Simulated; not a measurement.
# Ti2N2Cd2, r2SCAN: a self-consistent calculation at fixed positions

Program: an electronic-structure code (development build), plane waves with its own PAW datasets. The cell is a known structure type with other elements put in, then strained and with its atoms displaced. It was generated, and needn't be a real material.

## Input

Lengths are in Å, energies in eV and positions fractional. Keys for the starting density, mixing and convergence are left out.

```yaml
crystal:
  lattice:
    - [3.68995, -0.040812, -0.01848]
    - [-0.034805, 3.207505, 0.017829]
    - [-0.039209, 0.044358, 7.84944]
  atoms:
    - { symbol: Ti, position: [0.007158, 0.502522, 0.078271], spin: 1.0 }
    - { symbol: Ti, position: [0.495326, 0.991154, 0.91617], spin: 1.0 }
    - { symbol: "N", position: [0.99263, 0.00519, 0.949604], spin: 0.0 }
    - { symbol: "N", position: [0.490516, 0.498965, 0.0492], spin: 0.0 }
    - { symbol: Cd, position: [0.00756, 0.991324, 0.329521], spin: 0.0 }
    - { symbol: Cd, position: [0.501431, 0.496169, 0.670355], spin: 0.0 }
kpoints:
  mp_grid: { grid: [5, 6, 3], shift: [0.5, 0.5, 0.5] }
magnetization:
  spin_polarized: true
scf:
  occupations: { method: fermi_dirac, width: 0.0405 }
hamiltonian:
  pseudopotentials: { kind: paw }
  xc: r2scan
basis:
  ecutwfc: 500
```

## Result

- Free energy: -22316.6090 eV per cell, -3719.4348 eV per atom (its zero depends on the PAW datasets)
- Energy extrapolated to zero smearing: -22316.6006 eV per cell
- Valence electrons: 74
- k-points at the start of the run: 45
- Spin: collinear, with every site's spin moment under 0.01 μB

Electrons near each atom are the smooth valence density's integral over a sphere (radii in Å: Ti 1.40, N 1.02, Cd 1.40). The spheres may overlap, only waves up to 11 Å⁻¹ are summed, and the values aren't ionic charges.

| Atom | Electrons |
|---|---|
| Ti 1 | 12.64 |
| Ti 2 | 12.56 |
| N 3 | 5.31 |
| N 4 | 5.30 |
| Cd 5 | 18.85 |
| Cd 6 | 18.87 |

Long-wave Fourier components of the smooth valence density, as its integral over the cell times exp(-iG·r), in electrons:

| h k l | d, Å | Re | Im |
|---|---|---|---|
| 0 0 1 | 7.849 | 10.3 | 0.36 |
| 0 0 2 | 3.924 | -1.25 | 0.35 |
| 1 0 0 | 3.689 | -0.02 | -1.27 |
| 1 0 -1 | 3.351 | 1.03 | 30.5 |
| 1 0 1 | 3.326 | -0.74 | -30.9 |
| 0 1 0 | 3.207 | -0.03 | 0.83 |
| 0 1 1 | 2.980 | 0.67 | -14.0 |
| 0 1 -1 | 2.957 | -0.93 | 14.2 |
| 1 0 -2 | 2.701 | 0.06 | -13.4 |
| 1 0 2 | 2.675 | 0.67 | 13.2 |
| 0 0 3 | 2.616 | 28.7 | 0.10 |
| 0 1 2 | 2.497 | -1.34 | 33.4 |
| 0 1 -2 | 2.470 | 0.52 | -33.1 |
| 1 -1 0 | 2.447 | 16.4 | -0.81 |

This state isn't known to be the ground state.
